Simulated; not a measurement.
# Sc3OsC4, PBEsol: a self-consistent calculation at fixed positions

Program: an electronic-structure code (development build), plane waves with its own PAW datasets. The cell matches entry 4302611 of the Crystallography Open Database, at 0.980 times its volume per atom.

## Input

Lengths are in Å, energies in eV and positions fractional. Keys for the starting density, mixing and convergence are left out.

```yaml
crystal:
  lattice:
    - [-1.65230807, 2.22456456, 6.13674695]
    - [1.65230807, -2.22456456, 6.13674695]
    - [1.65230807, 2.22456456, -6.13674695]
  atoms:
    - { symbol: Sc, position: [0.5, 0.0, 0.5] }
    - { symbol: Sc, position: [0.19096, 0.19096, 0.0] }
    - { symbol: Sc, position: [0.80904, 0.80904, 0.0] }
    - { symbol: Os, position: [0.0, 0.5, 0.5] }
    - { symbol: C, position: [0.53279, 0.37139, 0.1614] }
    - { symbol: C, position: [0.20999, 0.37139, 0.8386] }
    - { symbol: C, position: [0.46721, 0.62861, 0.8386] }
    - { symbol: C, position: [0.79001, 0.62861, 0.1614] }
kpoints:
  mp_grid: { grid: [4, 6, 7], shift: [0.5, 0.0, 0.5] }
magnetization:
  spin_polarized: false
scf:
  occupations: { method: fermi_dirac }
  lower_state_search: "off"
hamiltonian:
  pseudopotentials: { kind: paw }
  xc: pbesol
basis:
  ecutwfc: 420
```

## Result

- Free energy: -18576.0715 eV per cell, -2322.0089 eV per atom (its zero depends on the PAW datasets)
- Energy extrapolated to zero smearing: -18576.0283 eV per cell
- Valence electrons: 65
- k-points at the start of the run: 84
- Spin: not polarised

Electrons near each atom are the smooth valence density's integral over a sphere (radii in Å: Sc 1.40, Os 1.40, C 1.06). The spheres may overlap, only waves up to 11 Å⁻¹ are summed, and the values aren't ionic charges.

| Atom | Electrons |
|---|---|
| Sc 1 | 10.12 |
| Sc 2 | 9.96 |
| Sc 3 | 9.96 |
| Os 4 | 15.20 |
| C 5 | 4.16 |
| C 6 | 4.16 |
| C 7 | 4.16 |
| C 8 | 4.16 |

Long-wave Fourier components of the smooth valence density, as its integral over the cell times exp(-iG·r), in electrons:

| h k l | d, Å | Re | Im |
|---|---|---|---|
| 1 1 -1 | 6.137 | 8.73 | 0.00 |
| 0 1 -1 | 4.183 | 5.22 | 0.00 |
| 1 0 0 | 4.183 | 5.22 | 0.00 |
| 0 1 0 | 3.191 | -4.96 | 0.00 |
| 1 0 -1 | 3.191 | -4.96 | 0.00 |
| 2 2 -2 | 3.068 | 7.42 | 0.00 |
| 1 2 -2 | 3.011 | -5.03 | 0.00 |
| 2 1 -1 | 3.011 | -5.03 | 0.00 |
| 0 0 1 | 2.653 | 2.17 | 0.00 |
| 1 -1 0 | 2.653 | 2.17 | 0.00 |
| 1 2 -1 | 2.571 | -5.90 | 0.00 |
| 2 1 -2 | 2.571 | -5.90 | 0.00 |
| 0 2 -1 | 2.435 | -20.1 | 0.00 |
| 1 1 0 | 2.435 | -20.1 | 0.00 |

This state isn't known to be the ground state.
